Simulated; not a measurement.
# Sn8Ru2Li2, r2SCAN +U: a self-consistent calculation at fixed positions

Program: an electronic-structure code (development build), plane waves with its own PAW datasets. The cell is a slab in vacuum. It was generated, and needn't be a real material.

## Input

Lengths are in Å, energies in eV and positions fractional. Keys for the starting density, mixing and convergence are left out.

```yaml
crystal:
  lattice:
    - [6.838849, 0.0, 0.0]
    - [3.291086, 6.653182, 0.0]
    - [0.0, 0.0, 21.70828473]
  atoms:
    - { symbol: Sn, position: [0.136907, 0.539027, 0.54183024] }
    - { symbol: Sn, position: [0.844689, 0.757012, 0.39436698] }
    - { symbol: Sn, position: [0.393562, 0.611202, 0.45671539] }
    - { symbol: Sn, position: [0.700234, 0.399968, 0.58070893] }
    - { symbol: Sn, position: [0.64558, 0.193449, 0.47371721] }
    - { symbol: Sn, position: [0.939266, 0.880814, 0.60844442] }
    - { symbol: Sn, position: [0.190032, 0.326956, 0.39155558] }
    - { symbol: Sn, position: [0.176596, 0.07139, 0.52640532] }
    - { symbol: Ru, position: [0.902349, 0.372089, 0.45091803] }
    - { symbol: Ru, position: [0.4576, 0.180359, 0.58295721] }
    - { symbol: Li, position: [0.061074, 0.056601, 0.39372245] }
    - { symbol: Li, position: [0.610999, 0.805898, 0.53466495] }
kpoints:
  mp_grid: { grid: [3, 3, 1], shift: [0.5, 0.5, 0.0] }
magnetization:
  spin_polarized: false
scf:
  occupations: { method: gaussian, width: 0.052 }
  lower_state_search: "off"
hamiltonian:
  pseudopotentials: { kind: paw }
  xc: r2scan
  hubbard: { projectors: atomic, sites: [{ species: Ru, l: d, u_eff: 0.9 }] }
efield:
  axis: 3
  dipole_correction: true
basis:
  ecutwfc: 500
```

## Result

- Free energy: -60493.4133 eV per cell, -5041.1178 eV per atom (its zero depends on the PAW datasets)
- Energy extrapolated to zero smearing: -60493.4063 eV per cell
- Valence electrons: 150
- k-points at the start of the run: 5
- Spin: not polarised

Electrons near each atom are the smooth valence density's integral over a sphere (radii in Å: Sn 1.40, Ru 1.40, Li 1.40). The spheres may overlap, only waves up to 11 Å⁻¹ are summed, and the values aren't ionic charges.

| Atom | Electrons |
|---|---|
| Sn 1 | 12.28 |
| Sn 2 | 12.05 |
| Sn 3 | 12.23 |
| Sn 4 | 12.14 |
| Sn 5 | 12.30 |
| Sn 6 | 12.15 |
| Sn 7 | 12.49 |
| Sn 8 | 12.24 |
| Ru 9 | 15.38 |
| Ru 10 | 15.02 |
| Li 11 | 2.74 |
| Li 12 | 2.64 |

Eigenvalues of the Hubbard occupation matrices (for one spin):

- Ru 9 4d: 0.81 0.84 0.84 0.89 0.91
- Ru 10 4d: 0.71 0.79 0.86 0.90 0.91

Long-wave Fourier components of the smooth valence density, as its integral over the cell times exp(-iG·r), in electrons:

| h k l | d, Å | Re | Im |
|---|---|---|---|
| 0 0 1 | 21.708 | -132 | -0.01 |
| 0 0 2 | 10.854 | 87.3 | -1.02 |
| 0 0 3 | 7.236 | -33.5 | 2.95 |
| 0 1 0 | 6.653 | -12.7 | -25.3 |
| 0 1 1 | 6.361 | 13.9 | 33.4 |
| 0 1 -1 | 6.361 | 11.0 | 14.6 |
| 1 0 0 | 6.130 | 13.3 | 2.00 |
| 1 1 0 | 6.035 | -5.23 | 14.6 |
| 1 0 1 | 5.899 | -11.8 | -7.86 |
| 1 0 -1 | 5.899 | -7.59 | 6.26 |
| 1 1 1 | 5.814 | -5.36 | -0.32 |
| 1 1 -1 | 5.814 | 9.93 | -20.4 |
| 0 1 2 | 5.672 | -14.3 | -35.3 |
| 0 1 -2 | 5.672 | -8.44 | -5.12 |

This state isn't known to be the ground state.
